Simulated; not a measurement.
# Fe4C4O12, PBE +U: a self-consistent calculation at fixed positions

Program: an electronic-structure code (development build), plane waves with its own PAW datasets. The cell matches entry 9016599 of the Crystallography Open Database, at 0.970 times its volume per atom.

## Input

Lengths are in Å, energies in eV and positions fractional. Keys for the starting density, mixing and convergence are left out.

```yaml
crystal:
  lattice:
    - [2.26414961, 1.30720863, 4.71470677]
    - [-4.52829921, 2.61441726, 9.42941355]
    - [0.0, -2.61441726, 4.71470677]
  atoms:
    - { symbol: Fe, position: [0.0, 0.0, 0.0], spin: 4.0 }
    - { symbol: Fe, position: [0.0, 0.5, 0.0], spin: 4.0 }
    - { symbol: Fe, position: [0.5, 0.25, 0.5], spin: -4.0 }
    - { symbol: Fe, position: [0.5, 0.75, 0.5], spin: -4.0 }
    - { symbol: C, position: [0.25, 0.125, 0.25] }
    - { symbol: C, position: [0.25, 0.625, 0.25] }
    - { symbol: C, position: [0.75, 0.375, 0.75] }
    - { symbol: C, position: [0.75, 0.875, 0.75] }
    - { symbol: O, position: [0.5277, 0.48615, 0.25] }
    - { symbol: O, position: [0.5277, 0.98615, 0.25] }
    - { symbol: O, position: [0.25, 0.26385, 0.9723] }
    - { symbol: O, position: [0.25, 0.76385, 0.9723] }
    - { symbol: O, position: [0.9723, 0.125, 0.5277] }
    - { symbol: O, position: [0.9723, 0.625, 0.5277] }
    - { symbol: O, position: [0.4723, 0.01385, 0.75] }
    - { symbol: O, position: [0.4723, 0.51385, 0.75] }
    - { symbol: O, position: [0.75, 0.23615, 0.0277] }
    - { symbol: O, position: [0.75, 0.73615, 0.0277] }
    - { symbol: O, position: [0.0277, 0.375, 0.4723] }
    - { symbol: O, position: [0.0277, 0.875, 0.4723] }
kpoints:
  mp_grid: { grid: [5, 3, 5], shift: [0.5, 0.5, 0.5] }
magnetization:
  spin_polarized: true
scf:
  occupations: { method: fermi_dirac }
hamiltonian:
  pseudopotentials: { kind: paw }
  xc: pbe
  hubbard:
    projectors: all-electron-ortho-atomic
    sites: [{ species: Fe, l: d, u_eff: 1.1 }]
basis:
  ecutwfc: 420
```

## Result

- Free energy: -25725.2288 eV per cell, -1286.2614 eV per atom (its zero depends on the PAW datasets)
- Energy extrapolated to zero smearing: -25725.2215 eV per cell
- Valence electrons: 152
- k-points at the start of the run: 38
- Spin: collinear
- Total spin moment of the cell: about 0.0 μB

Electrons near each atom are the smooth valence density's integral over a sphere (radii in Å: Fe 1.40, C 1.06, O 0.95). The spheres may overlap, only waves up to 11 Å⁻¹ are summed, and the values aren't ionic charges. The spin moments are the program's own, from other spheres that don't overlap.

| Atom | Electrons | Spin moment, μB |
|---|---|---|
| Fe 1 | 15.90 | 3.27 |
| Fe 2 | 15.90 | 3.27 |
| Fe 3 | 15.90 | -3.27 |
| Fe 4 | 15.90 | -3.27 |
| C 5 | 6.35 | 0.00 |
| C 6 | 6.35 | 0.00 |
| C 7 | 6.35 | 0.00 |
| C 8 | 6.35 | 0.00 |
| O 9 | 6.09 | 0.00 |
| O 10 | 6.09 | 0.00 |
| O 11 | 6.09 | 0.00 |
| O 12 | 6.09 | 0.00 |
| O 13 | 6.09 | 0.00 |
| O 14 | 6.09 | 0.00 |
| O 15 | 6.09 | 0.00 |
| O 16 | 6.09 | 0.00 |
| O 17 | 6.09 | 0.00 |
| O 18 | 6.09 | 0.00 |
| O 19 | 6.09 | 0.00 |
| O 20 | 6.09 | 0.00 |

Long-wave Fourier components of the smooth valence density, as its integral over the cell times exp(-iG·r), in electrons:

| h k l | d, Å | Re | Im |
|---|---|---|---|
| 0 0 1 | 3.779 | 0.06 | 0.00 |
| 1 0 0 | 3.779 | -0.06 | 0.00 |
| 1 2 0 | 3.430 | 26.8 | 0.00 |
| 0 2 1 | 3.430 | 26.8 | 0.00 |
| 1 0 1 | 3.430 | 26.6 | 0.00 |
| 1 2 2 | 2.626 | 59.5 | 0.00 |
| 1 4 1 | 2.626 | 59.6 | 0.00 |
| 2 2 1 | 2.626 | 59.5 | 0.00 |
| 2 4 2 | 2.357 | -11.3 | 0.00 |
| 2 4 1 | 2.294 | -0.36 | 0.00 |
| 1 4 2 | 2.294 | 0.35 | 0.00 |
| 1 0 -1 | 2.264 | 24.9 | 0.00 |
| 0 2 -1 | 2.264 | 24.7 | 0.00 |
| 1 -2 0 | 2.264 | 24.7 | 0.00 |

This state isn't known to be the ground state.
